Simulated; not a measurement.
# Pr2Lu2Se6, a composed functional: a self-consistent calculation at fixed positions

Program: an electronic-structure code (development build), plane waves with its own PAW datasets. The cell is strained, with displaced atoms. It was generated, and needn't be a real material.

## Input

Lengths are in Å, energies in eV and positions fractional. Keys for the starting density, mixing and convergence are left out.

```yaml
crystal:
  lattice:
    - [3.914123, 0.001235, 0.003847]
    - [1.955059, -6.359629, 0.002799]
    - [-0.009475, 0.001329, -9.63565]
  atoms:
    - { symbol: Pr, position: [0.762334, 0.484236, 0.736313] }
    - { symbol: Pr, position: [0.201965, 0.529116, 0.264262] }
    - { symbol: Lu, position: [0.977985, 0.039365, 0.996862] }
    - { symbol: Lu, position: [0.017626, 0.997277, 0.498905] }
    - { symbol: Se, position: [0.358194, 0.276136, 0.960644] }
    - { symbol: Se, position: [0.594735, 0.7438, 0.427361] }
    - { symbol: Se, position: [0.619546, 0.740691, 0.083179] }
    - { symbol: Se, position: [0.38234, 0.290995, 0.547856] }
    - { symbol: Se, position: [0.085877, 0.803862, 0.756667] }
    - { symbol: Se, position: [0.930695, 0.197365, 0.235345] }
kpoints:
  mp_grid: { grid: [5, 3, 2], shift: [0.5, 0.0, 0.0] }
magnetization:
  spin_polarized: false
scf:
  occupations: { method: cold, width: 0.2648 }
  lower_state_search: "off"
hamiltonian:
  pseudopotentials: { kind: paw }
  xc: { exchange: { b88: 0.44, slater: 0.56 }, correlation: lda }
basis:
  ecutwfc: 420
```

## Result

- Free energy: -75718.7558 eV per cell, -7571.8756 eV per atom (its zero depends on the PAW datasets)
- Energy extrapolated to zero smearing: -75718.5349 eV per cell
- Valence electrons: 172
- k-points at the start of the run: 16
- Spin: not polarised

Electrons near each atom are the smooth valence density's integral over a sphere (radii in Å: Pr 1.40, Lu 1.40, Se 1.40). The spheres may overlap, only waves up to 11 Å⁻¹ are summed, and the values aren't ionic charges.

| Atom | Electrons |
|---|---|
| Pr 1 | 10.44 |
| Pr 2 | 10.49 |
| Lu 3 | 23.20 |
| Lu 4 | 23.04 |
| Se 5 | 15.31 |
| Se 6 | 15.32 |
| Se 7 | 15.14 |
| Se 8 | 15.23 |
| Se 9 | 15.24 |
| Se 10 | 15.30 |

Long-wave Fourier components of the smooth valence density, as its integral over the cell times exp(-iG·r), in electrons:

| h k l | d, Å | Re | Im |
|---|---|---|---|
| 0 0 1 | 9.636 | -0.22 | -5.80 |
| 0 1 0 | 6.360 | 25.8 | -3.62 |
| 0 1 -1 | 5.309 | 5.73 | -6.59 |
| 0 1 1 | 5.308 | -0.54 | -7.99 |
| 0 0 2 | 4.818 | 35.8 | -2.47 |
| 0 1 -2 | 3.841 | 43.0 | -13.8 |
| 0 1 2 | 3.840 | 36.1 | -10.5 |
| 1 0 0 | 3.742 | 26.3 | -2.92 |
| 1 1 0 | 3.740 | 27.1 | -4.77 |
| 1 0 -1 | 3.490 | -6.11 | 2.16 |
| 1 1 -1 | 3.489 | 15.1 | -6.21 |
| 1 0 1 | 3.486 | 13.4 | 7.00 |
| 1 1 1 | 3.485 | -19.5 | 4.01 |
| 0 0 3 | 3.212 | -2.19 | -5.59 |

This state isn't known to be the ground state.
